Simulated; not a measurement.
# Se4CrNb2, a composed functional: a self-consistent calculation at fixed positions

Program: an electronic-structure code (development build), plane waves with its own PAW datasets. The cell is disordered. It was generated, and needn't be a real material.

## Input

Lengths are in Å, energies in eV and positions fractional. Keys for the starting density, mixing and convergence are left out.

```yaml
crystal:
  lattice:
    - [6.018791, 0.567069, 0.321907]
    - [-0.365817, 4.527495, -0.213862]
    - [1.276536, 0.156872, 5.327417]
  atoms:
    - { symbol: Se, position: [0.909948, 0.019667, 0.644286] }
    - { symbol: Se, position: [0.107035, 0.513619, 0.566161] }
    - { symbol: Cr, position: [0.587437, 0.791985, 0.022452] }
    - { symbol: Se, position: [0.455686, 0.864979, 0.533158] }
    - { symbol: Se, position: [0.411072, 0.361613, 0.783267] }
    - { symbol: Nb, position: [0.743553, 0.326619, 0.294811] }
    - { symbol: Nb, position: [0.100495, 0.830385, 0.028849] }
kpoints:
  mp_grid: { grid: [3, 4, 4], shift: [0.0, 0.5, 0.5] }
magnetization:
  spin_polarized: false
scf:
  occupations: { method: fermi_dirac }
  lower_state_search: "off"
hamiltonian:
  pseudopotentials: { kind: paw }
  xc: { exchange: r2scan, correlation: pbe }
basis:
  ecutwfc: 500
```

## Result

- Free energy: -34412.5521 eV per cell, -4916.0789 eV per atom (its zero depends on the PAW datasets)
- Energy extrapolated to zero smearing: -34412.4332 eV per cell
- Valence electrons: 104
- k-points at the start of the run: 24
- Spin: not polarised

Electrons near each atom are the smooth valence density's integral over a sphere (radii in Å: Se 1.40, Cr 1.40, Nb 1.40). The spheres may overlap, only waves up to 11 Å⁻¹ are summed, and the values aren't ionic charges.

| Atom | Electrons |
|---|---|
| Se 1 | 15.16 |
| Se 2 | 15.13 |
| Cr 3 | 13.01 |
| Se 4 | 15.20 |
| Se 5 | 15.18 |
| Nb 6 | 10.99 |
| Nb 7 | 10.98 |

Long-wave Fourier components of the smooth valence density, as its integral over the cell times exp(-iG·r), in electrons:

| h k l | d, Å | Re | Im |
|---|---|---|---|
| 1 0 0 | 5.800 | -4.99 | -1.81 |
| 0 0 1 | 5.247 | -12.7 | 19.5 |
| 1 0 1 | 4.602 | 6.08 | 2.86 |
| 0 1 0 | 4.543 | 3.36 | 10.3 |
| 1 1 0 | 3.615 | 5.55 | 7.28 |
| 1 -1 0 | 3.539 | -4.25 | 15.2 |
| 0 1 -1 | 3.506 | -2.21 | 6.75 |
| 1 0 -1 | 3.433 | -20.0 | 3.54 |
| 0 1 1 | 3.368 | 5.26 | 8.50 |
| 1 -1 1 | 3.263 | 9.06 | 3.78 |
| 1 1 1 | 3.204 | -15.3 | -1.54 |
| 2 0 1 | 2.916 | -21.6 | 2.41 |
| 2 0 0 | 2.900 | 20.2 | -0.26 |
| 1 1 -1 | 2.792 | 20.7 | -0.22 |

This state isn't known to be the ground state.
